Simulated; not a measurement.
# BaDy2Co3O5Li2F8, r2SCAN: a self-consistent calculation at fixed positions

Program: an electronic-structure code (development build), plane waves with its own PAW datasets. The cell is a stack of two films. It was generated, and needn't be a real material.

## Input

Lengths are in Å, energies in eV and positions fractional. Keys for the starting density, mixing and convergence are left out.

```yaml
crystal:
  lattice:
    - [5.693449, -0.02096, 0.032871]
    - [-0.015688, 4.329485, 0.026686]
    - [0.065673, 0.071235, 11.584444]
  atoms:
    - { symbol: Ba, position: [0.380189, 0.338265, 0.402597] }
    - { symbol: Dy, position: [0.882198, 0.34276, 0.210842], spin: 5.0 }
    - { symbol: Dy, position: [0.380272, 0.841925, 0.123094], spin: -5.0 }
    - { symbol: Co, position: [0.877655, 0.839795, 0.4037], spin: -3.0 }
    - { symbol: O, position: [0.886733, 0.338915, 0.400954] }
    - { symbol: O, position: [0.136094, 0.348086, 0.067422] }
    - { symbol: O, position: [0.626749, 0.34357, 0.071151] }
    - { symbol: O, position: [0.115679, 0.834539, 0.259251] }
    - { symbol: O, position: [0.638712, 0.844553, 0.261043] }
    - { symbol: Li, position: [0.193573, 0.407333, 0.927369] }
    - { symbol: Li, position: [0.39886, 0.915608, 0.684151] }
    - { symbol: Co, position: [0.694778, 0.910249, 0.926755], spin: 3.0 }
    - { symbol: Co, position: [0.909743, 0.417918, 0.683689], spin: 3.0 }
    - { symbol: F, position: [0.686574, 0.710098, 0.766068] }
    - { symbol: F, position: [0.913738, 0.206074, 0.846565] }
    - { symbol: F, position: [0.123204, 0.10571, 0.602828] }
    - { symbol: F, position: [0.89421, 0.607136, 0.527657] }
    - { symbol: F, position: [0.175093, 0.606726, 0.745732] }
    - { symbol: F, position: [0.422606, 0.091767, 0.868036] }
    - { symbol: F, position: [0.636165, 0.222076, 0.62656] }
    - { symbol: F, position: [0.382466, 0.723592, 0.50476] }
kpoints:
  mp_grid: { grid: [3, 4, 2], shift: [0.0, 0.0, 0.0] }
magnetization:
  spin_polarized: true
scf:
  occupations: { method: fermi_dirac }
hamiltonian:
  pseudopotentials: { kind: paw }
  xc: r2scan
basis:
  ecutwfc: 500
```

## Result

- Free energy: -52339.3327 eV per cell, -2492.3492 eV per atom (its zero depends on the PAW datasets)
- Energy extrapolated to zero smearing: -52339.2840 eV per cell
- Valence electrons: 193
- k-points at the start of the run: 14
- Spin: collinear
- Total spin moment of the cell: about 4.7 μB

Electrons near each atom are the smooth valence density's integral over a sphere (radii in Å: Ba 1.40, Dy 1.40, Co 1.39, O 0.95, Li 1.40, F 0.96). The spheres may overlap, only waves up to 11 Å⁻¹ are summed, and the values aren't ionic charges. The spin moments are the program's own, from other spheres that don't overlap.

| Atom | Electrons | Spin moment, μB |
|---|---|---|
| Ba 1 | 7.55 | 0.00 |
| Dy 2 | 17.85 | 5.02 |
| Dy 3 | 17.74 | -4.89 |
| Co 4 | 16.67 | -2.33 |
| O 5 | 5.61 | 0.38 |
| O 6 | 5.67 | 0.06 |
| O 7 | 5.57 | 0.11 |
| O 8 | 5.67 | -0.06 |
| O 9 | 5.66 | -0.06 |
| Li 10 | 3.85 | 0.00 |
| Li 11 | 3.18 | 0.00 |
| Co 12 | 16.19 | 2.46 |
| Co 13 | 16.61 | 3.00 |
| F 14 | 6.73 | 0.11 |
| F 15 | 6.74 | 0.11 |
| F 16 | 6.71 | 0.11 |
| F 17 | 6.81 | 0.12 |
| F 18 | 6.73 | 0.16 |
| F 19 | 6.73 | 0.10 |
| F 20 | 6.72 | 0.16 |
| F 21 | 6.79 | 0.00 |

Long-wave Fourier components of the smooth valence density, as its integral over the cell times exp(-iG·r), in electrons:

| h k l | d, Å | Re | Im |
|---|---|---|---|
| 0 0 1 | 11.583 | -3.03 | -5.42 |
| 0 0 2 | 5.792 | -11.6 | -6.88 |
| 1 0 0 | 5.693 | 17.8 | 28.6 |
| 1 0 1 | 5.133 | -28.4 | -4.69 |
| 1 0 -1 | 5.086 | -19.7 | -3.61 |
| 0 1 0 | 4.329 | 1.88 | 3.83 |
| 1 0 2 | 4.084 | -35.6 | -4.85 |
| 0 1 1 | 4.072 | 24.3 | -10.0 |
| 0 1 -1 | 4.039 | 5.53 | -0.09 |
| 1 0 -2 | 4.037 | 2.12 | -9.01 |
| 0 0 3 | 3.861 | -7.73 | -5.50 |
| 0 1 2 | 3.488 | -1.04 | 26.7 |
| 1 -1 0 | 3.458 | -33.0 | 17.2 |
| 0 1 -2 | 3.447 | 25.0 | -13.7 |

A later search on this cell and these settings reached a state 3.0 meV per atom lower, so the state above isn't the ground state. An open f shell has many self-consistent states, and a run often ends in a higher one.
